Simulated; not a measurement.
# CaTe, PBE: a self-consistent calculation at fixed positions

Program: an electronic-structure code (development build), plane waves with its own PAW datasets. The cell is a known structure type with other elements put in, then strained and with its atoms displaced. It was generated, and needn't be a real material.

## Input

Lengths are in Å, energies in eV and positions fractional. Keys for the starting density, mixing and convergence are left out.

```yaml
crystal:
  lattice:
    - [-0.068414, 2.95634, 2.819044]
    - [2.797594, -0.007841, 2.758471]
    - [2.867465, 2.965638, -0.077712]
  atoms:
    - { symbol: Ca, position: [0.000386, 0.987006, 0.958688] }
    - { symbol: Te, position: [0.515554, 0.499592, 0.487119] }
kpoints:
  mp_grid: { grid: [5, 6, 5], shift: [0.5, 0.0, 0.5] }
magnetization:
  spin_polarized: false
scf:
  occupations: { method: fermi_dirac }
  lower_state_search: "off"
hamiltonian:
  pseudopotentials: { kind: paw }
  xc: pbe
basis:
  ecutwfc: 420
```

## Result

- Free energy: -8799.0743 eV per cell, -4399.5372 eV per atom (its zero depends on the PAW datasets)
- Energy extrapolated to zero smearing: -8799.0740 eV per cell
- Valence electrons: 26
- k-points at the start of the run: 76
- Spin: not polarised

Electrons near each atom are the smooth valence density's integral over a sphere (radii in Å: Ca 1.40, Te 1.40). The spheres may overlap, only waves up to 11 Å⁻¹ are summed, and the values aren't ionic charges.

| Atom | Electrons |
|---|---|
| Ca 1 | 8.75 |
| Te 2 | 14.46 |

Long-wave Fourier components of the smooth valence density, as the integral over the cell of the density times exp(-iG·r), in electrons:

| h k l | d, Å | Re | Im |
|---|---|---|---|
| 0 0 1 | 3.393 | -4.44 | 0.76 |
| 1 0 0 | 3.378 | -4.20 | 1.01 |
| 0 1 0 | 3.281 | -4.16 | 0.47 |
| 1 1 1 | 3.269 | -4.47 | 2.17 |
| 1 0 1 | 2.965 | 14.8 | 1.26 |
| 0 1 1 | 2.864 | 14.1 | 2.55 |
| 1 1 0 | 2.825 | 14.2 | -0.44 |
| 1 0 -1 | 2.062 | 9.69 | -2.07 |
| 1 1 2 | 2.060 | 9.28 | 2.52 |
| 1 -1 0 | 2.060 | 9.89 | -0.93 |
| 0 1 -1 | 2.051 | 9.80 | -1.14 |
| 2 1 1 | 2.039 | 9.56 | 0.54 |
| 1 2 1 | 1.964 | 8.97 | 1.35 |
| 1 0 2 | 1.786 | -2.42 | 1.16 |

This state isn't known to be the ground state.
